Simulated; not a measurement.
# V4Co4Si4, PBE: a self-consistent calculation at fixed positions

Program: an electronic-structure code (development build), plane waves with its own PAW datasets. The cell is strained, with displaced atoms. It was generated, and needn't be a real material.

## Input

Lengths are in Å, energies in eV and positions fractional. Keys for the starting density, mixing and convergence are left out.

```yaml
crystal:
  lattice:
    - [5.911027, 0.05903, 0.005587]
    - [0.035659, 3.549563, -0.000971]
    - [0.006434, -0.001851, 6.730017]
  atoms:
    - { symbol: V, position: [0.025028, 0.245707, 0.82347] }
    - { symbol: V, position: [0.475177, 0.747823, 0.327093] }
    - { symbol: V, position: [0.534524, 0.244761, 0.678393] }
    - { symbol: V, position: [0.974559, 0.761278, 0.174578] }
    - { symbol: Co, position: [0.136028, 0.249888, 0.438621] }
    - { symbol: Co, position: [0.355981, 0.736352, 0.934453] }
    - { symbol: Co, position: [0.64652, 0.255292, 0.064261] }
    - { symbol: Co, position: [0.855467, 0.739508, 0.559243] }
    - { symbol: Si, position: [0.261049, 0.235661, 0.127143] }
    - { symbol: Si, position: [0.229522, 0.765867, 0.629026] }
    - { symbol: Si, position: [0.762755, 0.239076, 0.37984] }
    - { symbol: Si, position: [0.737521, 0.741603, 0.874072] }
kpoints:
  mp_grid: { grid: [3, 5, 3], shift: [0.5, 0.5, 0.0] }
magnetization:
  spin_polarized: false
scf:
  occupations: { method: methfessel_paxton, width: 0.1968 }
  lower_state_search: "off"
hamiltonian:
  pseudopotentials: { kind: paw }
  xc: pbe
basis:
  ecutwfc: 420
```

## Result

- Free energy: -34704.3540 eV per cell, -2892.0295 eV per atom (its zero depends on the PAW datasets)
- Energy extrapolated to zero smearing: -34704.3640 eV per cell
- Valence electrons: 136
- k-points at the start of the run: 23
- Spin: not polarised

Electrons near each atom are the smooth valence density's integral over a sphere (radii in Å: V 1.40, Co 1.39, Si 1.40). The spheres may overlap, only waves up to 11 Å⁻¹ are summed, and the values aren't ionic charges.

| Atom | Electrons |
|---|---|
| V 1 | 12.46 |
| V 2 | 12.38 |
| V 3 | 12.42 |
| V 4 | 12.43 |
| Co 5 | 17.45 |
| Co 6 | 17.40 |
| Co 7 | 17.38 |
| Co 8 | 17.51 |
| Si 9 | 4.23 |
| Si 10 | 4.30 |
| Si 11 | 4.37 |
| Si 12 | 4.30 |

Long-wave Fourier components of the smooth valence density, as the integral over the cell of the density times exp(-iG·r), in electrons:

| h k l | d, Å | Re | Im |
|---|---|---|---|
| 0 0 1 | 6.730 | -0.39 | 0.28 |
| 1 0 0 | 5.910 | 1.06 | 1.41 |
| 1 0 1 | 4.445 | -15.7 | -1.04 |
| 1 0 -1 | 4.437 | -16.2 | -0.24 |
| 0 1 0 | 3.549 | -1.06 | -0.09 |
| 0 0 2 | 3.365 | 16.3 | 0.66 |
| 0 1 -1 | 3.140 | -7.78 | 0.44 |
| 0 1 1 | 3.139 | 6.89 | -0.91 |
| 1 1 0 | 3.070 | 2.07 | -1.00 |
| 1 -1 0 | 3.016 | 0.16 | 0.52 |
| 2 0 0 | 2.955 | 15.6 | -1.20 |
| 1 0 2 | 2.927 | 29.0 | 0.19 |
| 1 0 -2 | 2.922 | -27.0 | 0.73 |
| 1 1 1 | 2.793 | 31.9 | 1.47 |

This state isn't known to be the ground state. Spin polarisation was switched off, and a magnetic state may lie much lower.
